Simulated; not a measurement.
# LiNi7Sn5, a composed functional: a self-consistent calculation at fixed positions

Program: an electronic-structure code (development build), plane waves with its own PAW datasets. The system is an isolated atom, molecule or cluster in a periodic box.

## Input

Lengths are in Å, energies in eV and positions fractional. Keys for the starting density, mixing and convergence are left out.

```yaml
crystal:
  lattice:
    - [16.690842, 0.0, 0.0]
    - [0.0, 16.690842, 0.0]
    - [0.0, 0.0, 16.690842]
  atoms:
    - { symbol: Li, position: [0.5, 0.5, 0.5] }
    - { symbol: Ni, position: [0.409833362, 0.409833362, 0.409833362] }
    - { symbol: Sn, position: [0.5, 0.319666725, 0.5] }
    - { symbol: Ni, position: [0.590166638, 0.409833362, 0.590166638] }
    - { symbol: Sn, position: [0.5, 0.5, 0.680333275] }
    - { symbol: Ni, position: [0.409833362, 0.590166638, 0.590166638] }
    - { symbol: Ni, position: [0.409833362, 0.409833362, 0.590166638] }
    - { symbol: Sn, position: [0.5, 0.680333275, 0.5] }
    - { symbol: Ni, position: [0.590166638, 0.590166638, 0.409833362] }
    - { symbol: Ni, position: [0.590166638, 0.409833362, 0.409833362] }
    - { symbol: Sn, position: [0.319666725, 0.5, 0.5] }
    - { symbol: Ni, position: [0.409833362, 0.590166638, 0.409833362] }
    - { symbol: Sn, position: [0.5, 0.5, 0.319666725] }
kpoints:
  mp_grid: { grid: [1, 1, 1], shift: [0.0, 0.0, 0.0] }
magnetization:
  spin_polarized: false
scf:
  occupations: { method: fermi_dirac, width: 0.0233 }
  lower_state_search: "off"
hamiltonian:
  pseudopotentials: { kind: paw }
  xc: { exchange: { pbe: 0.2, slater: 0.8 }, correlation: pbe }
basis:
  ecutwfc: 420
```

## Result

- Free energy: -69829.1978 eV per cell, -5371.4768 eV per atom (its zero depends on the PAW datasets)
- Energy extrapolated to zero smearing: -69829.1591 eV per cell
- Valence electrons: 199
- k-points at the start of the run: 1
- Spin: not polarised

Electrons near each atom are the smooth valence density's integral over a sphere (radii in Å: Li 1.40, Ni 1.38, Sn 1.40). The spheres may overlap, only waves up to 11 Å⁻¹ are summed, and the values aren't ionic charges.

| Atom | Electrons |
|---|---|
| Li 1 | 3.05 |
| Ni 2 | 17.34 |
| Sn 3 | 12.27 |
| Ni 4 | 17.19 |
| Sn 5 | 12.19 |
| Ni 6 | 17.33 |
| Ni 7 | 17.34 |
| Sn 8 | 12.19 |
| Ni 9 | 17.19 |
| Ni 10 | 17.20 |
| Sn 11 | 12.27 |
| Ni 12 | 17.34 |
| Sn 13 | 12.27 |

Long-wave Fourier components of the smooth valence density, as its integral over the cell times exp(-iG·r), in electrons:

| h k l | d, Å | Re | Im |
|---|---|---|---|
| 0 0 1 | 16.691 | -161 | -9.56 |
| 0 1 0 | 16.691 | -161 | -9.56 |
| 1 0 0 | 16.691 | -169 | -22.0 |
| 0 1 1 | 11.802 | 132 | 16.0 |
| 0 1 -1 | 11.802 | 122 | 0.00 |
| 1 0 1 | 11.802 | 140 | 28.2 |
| 1 0 -1 | 11.802 | 130 | 12.2 |
| 1 1 0 | 11.802 | 140 | 28.2 |
| 1 -1 0 | 11.802 | 130 | 12.2 |
| 1 1 1 | 9.636 | -117 | -29.3 |
| 1 1 -1 | 9.636 | -99.8 | -21.3 |
| 1 -1 1 | 9.636 | -99.8 | -21.3 |
| 1 -1 -1 | 9.636 | -99.9 | -2.55 |
| 0 0 2 | 8.345 | 76.2 | 15.6 |

This state isn't known to be the ground state.
